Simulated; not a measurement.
# Ti2Cl2F2, r2SCAN: a self-consistent calculation at fixed positions

Program: an electronic-structure code (development build), plane waves with its own PAW datasets. The cell is a known structure type with other elements put in, at an estimated volume. It was generated, and needn't be a real material.

## Input

Lengths are in Å, energies in eV and positions fractional. Keys for the starting density, mixing and convergence are left out.

```yaml
crystal:
  lattice:
    - [3.859577, 0.0, 0.0]
    - [0.0, 3.44205, 0.0]
    - [0.0, 0.0, 8.177415]
  atoms:
    - { symbol: Ti, position: [0.0, 0.5, 0.122] }
    - { symbol: Ti, position: [0.5, 0.0, 0.878] }
    - { symbol: Cl, position: [0.0, 0.0, 0.32] }
    - { symbol: Cl, position: [0.5, 0.5, 0.68] }
    - { symbol: F, position: [0.0, 0.0, 0.935] }
    - { symbol: F, position: [0.5, 0.5, 0.065] }
kpoints:
  mp_grid: { grid: [5, 5, 3], shift: [0.5, 0.0, 0.5] }
magnetization:
  spin_polarized: false
scf:
  occupations: { method: fermi_dirac }
  lower_state_search: "off"
hamiltonian:
  pseudopotentials: { kind: paw }
  xc: r2scan
basis:
  ecutwfc: 500
```

## Result

- Free energy: -8801.6173 eV per cell, -1466.9362 eV per atom (its zero depends on the PAW datasets)
- Energy extrapolated to zero smearing: -8801.5192 eV per cell
- Valence electrons: 52
- k-points at the start of the run: 18
- Spin: not polarised

Electrons near each atom are the smooth valence density's integral over a sphere (radii in Å: Ti 1.40, Cl 1.28, F 0.96). The spheres may overlap, only waves up to 11 Å⁻¹ are summed, and the values aren't ionic charges.

| Atom | Electrons |
|---|---|
| Ti 1 | 11.23 |
| Ti 2 | 11.23 |
| Cl 3 | 6.31 |
| Cl 4 | 6.31 |
| F 5 | 6.83 |
| F 6 | 6.83 |

Long-wave Fourier components of the smooth valence density, as its integral over the cell times exp(-iG·r), in electrons:

| h k l | d, Å | Re | Im |
|---|---|---|---|
| 0 0 1 | 8.177 | 22.7 | 0.00 |
| 0 0 2 | 4.089 | 2.73 | 0.00 |
| 1 0 1 | 3.490 | 0.00 | -14.4 |
| 1 0 -1 | 3.490 | 0.00 | 14.4 |
| 0 1 1 | 3.172 | 0.00 | 8.03 |
| 0 1 -1 | 3.172 | 0.00 | -8.03 |
| 1 0 2 | 2.807 | 0.00 | -1.54 |
| 1 0 -2 | 2.807 | 0.00 | 1.54 |
| 0 0 3 | 2.726 | 0.20 | 0.00 |
| 0 1 2 | 2.633 | 0.00 | 24.8 |
| 0 1 -2 | 2.633 | 0.00 | -24.8 |
| 1 1 0 | 2.569 | 2.37 | 0.00 |
| 1 -1 0 | 2.569 | 2.37 | 0.00 |
| 1 1 1 | 2.451 | -2.12 | 0.00 |

This state isn't known to be the ground state.
